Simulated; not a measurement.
# Tl2CaSb2, PBE: a self-consistent calculation at fixed positions

Program: an electronic-structure code (development build), plane waves with its own PAW datasets. The cell is a known structure type with other elements put in, at an estimated volume. It was generated, and needn't be a real material.

## Input

Lengths are in Å, energies in eV and positions fractional. Keys for the starting density, mixing and convergence are left out.

```yaml
crystal:
  lattice:
    - [4.799776, 0.0, 0.0]
    - [-2.399888, 4.156729, 0.0]
    - [0.0, 0.0, 8.066996]
  atoms:
    - { symbol: Tl, position: [0.3333, 0.6667, 0.6307] }
    - { symbol: Tl, position: [0.6667, 0.3333, 0.3693] }
    - { symbol: Ca, position: [0.0, 0.0, 0.0] }
    - { symbol: Sb, position: [0.3333, 0.6667, 0.2571] }
    - { symbol: Sb, position: [0.6667, 0.3333, 0.7429] }
kpoints:
  mp_grid: { grid: [4, 4, 3], shift: [0.0, 0.0, 0.5] }
magnetization:
  spin_polarized: false
scf:
  occupations: { method: fermi_dirac, width: 0.0168 }
  lower_state_search: "off"
hamiltonian:
  pseudopotentials: { kind: paw }
  xc: pbe
basis:
  ecutwfc: 420
```

## Result

- Free energy: -37674.8789 eV per cell, -7534.9758 eV per atom (its zero depends on the PAW datasets)
- Energy extrapolated to zero smearing: -37674.8788 eV per cell
- Valence electrons: 66
- k-points at the start of the run: 17
- Spin: not polarised

Electrons near each atom are the smooth valence density's integral over a sphere (radii in Å: Tl 1.40, Ca 1.40, Sb 1.40). The spheres may overlap, only waves up to 11 Å⁻¹ are summed, and the values aren't ionic charges.

| Atom | Electrons |
|---|---|
| Tl 1 | 11.36 |
| Tl 2 | 11.36 |
| Ca 3 | 8.30 |
| Sb 4 | 13.16 |
| Sb 5 | 13.16 |

Long-wave Fourier components of the smooth valence density, as its integral over the cell times exp(-iG·r), in electrons:

| h k l | d, Å | Re | Im |
|---|---|---|---|
| 0 0 1 | 8.067 | -8.34 | 0.00 |
| 0 1 0 | 4.157 | -13.3 | 0.00 |
| 1 0 0 | 4.157 | -13.3 | 0.00 |
| 1 -1 0 | 4.157 | -13.3 | 0.00 |
| 0 0 2 | 4.034 | -16.3 | 0.00 |
| 0 1 1 | 3.695 | 19.9 | 0.00 |
| 0 1 -1 | 3.695 | 5.25 | 0.00 |
| 1 0 1 | 3.695 | 5.25 | 0.00 |
| 1 0 -1 | 3.695 | 19.9 | 0.00 |
| 1 -1 1 | 3.695 | 19.9 | 0.00 |
| 1 -1 -1 | 3.695 | 5.26 | 0.00 |
| 0 1 2 | 2.895 | 24.6 | 0.00 |
| 0 1 -2 | 2.895 | 4.24 | 0.00 |
| 1 0 2 | 2.895 | 4.24 | 0.00 |

This state isn't known to be the ground state.
